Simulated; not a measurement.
# Ni4CeCd, r2SCAN: a self-consistent calculation at fixed positions

Program: an electronic-structure code (development build), plane waves with its own PAW datasets. The cell is strained, with displaced atoms. It was generated, and needn't be a real material.

## Input

Lengths are in Å, energies in eV and positions fractional. Keys for the starting density, mixing and convergence are left out.

```yaml
crystal:
  lattice:
    - [-0.00259, 3.637635, 3.63574]
    - [3.633469, -0.001507, 3.634656]
    - [3.63423, 3.637313, -0.002268]
  atoms:
    - { symbol: Ni, position: [0.571584, 0.718662, 0.617869] }
    - { symbol: Ni, position: [0.123575, 0.644474, 0.636885] }
    - { symbol: Ni, position: [0.607675, 0.710486, 0.052143] }
    - { symbol: Ni, position: [0.607476, 0.06642, 0.676238] }
    - { symbol: Ce, position: [0.278012, 0.256997, 0.208356] }
    - { symbol: Cd, position: [0.017044, 0.966424, 0.022696] }
kpoints:
  mp_grid: { grid: [4, 4, 4], shift: [0.0, 0.0, 0.0] }
magnetization:
  spin_polarized: false
scf:
  occupations: { method: fermi_dirac }
  lower_state_search: standard
hamiltonian:
  pseudopotentials: { kind: paw }
  xc: r2scan
basis:
  ecutwfc: 500
```

## Result

- Free energy: -38237.9193 eV per cell, -6372.9866 eV per atom (its zero depends on the PAW datasets)
- Energy extrapolated to zero smearing: -38237.8232 eV per cell
- Valence electrons: 104
- k-points at the start of the run: 36
- Spin: not polarised

Electrons near each atom are the smooth valence density's integral over a sphere (radii in Å: Ni 1.38, Ce 1.40, Cd 1.40). The spheres may overlap, only waves up to 11 Å⁻¹ are summed, and the values aren't ionic charges.

| Atom | Electrons |
|---|---|
| Ni 1 | 17.94 |
| Ni 2 | 17.58 |
| Ni 3 | 18.29 |
| Ni 4 | 18.48 |
| Ce 5 | 9.41 |
| Cd 6 | 18.89 |

Long-wave Fourier components of the smooth valence density, as its integral over the cell times exp(-iG·r), in electrons:

| h k l | d, Å | Re | Im |
|---|---|---|---|
| 1 0 0 | 4.201 | -12.4 | 6.54 |
| 0 0 1 | 4.200 | 3.95 | 22.0 |
| 0 1 0 | 4.199 | 13.2 | 32.5 |
| 1 1 1 | 4.197 | -3.84 | -17.6 |
| 1 0 1 | 3.638 | 4.07 | -5.18 |
| 1 1 0 | 3.636 | -5.85 | 2.92 |
| 0 1 1 | 3.635 | -0.88 | 2.04 |
| 0 1 -1 | 2.572 | 20.5 | -2.31 |
| 1 -1 0 | 2.572 | 7.58 | 15.0 |
| 1 0 -1 | 2.572 | 14.0 | 11.1 |
| 2 1 1 | 2.571 | 14.8 | 3.51 |
| 1 1 2 | 2.571 | 15.9 | -10.4 |
| 1 2 1 | 2.570 | 18.3 | -5.19 |
| 1 -1 1 | 2.194 | 19.8 | -23.7 |

This state isn't known to be the ground state.
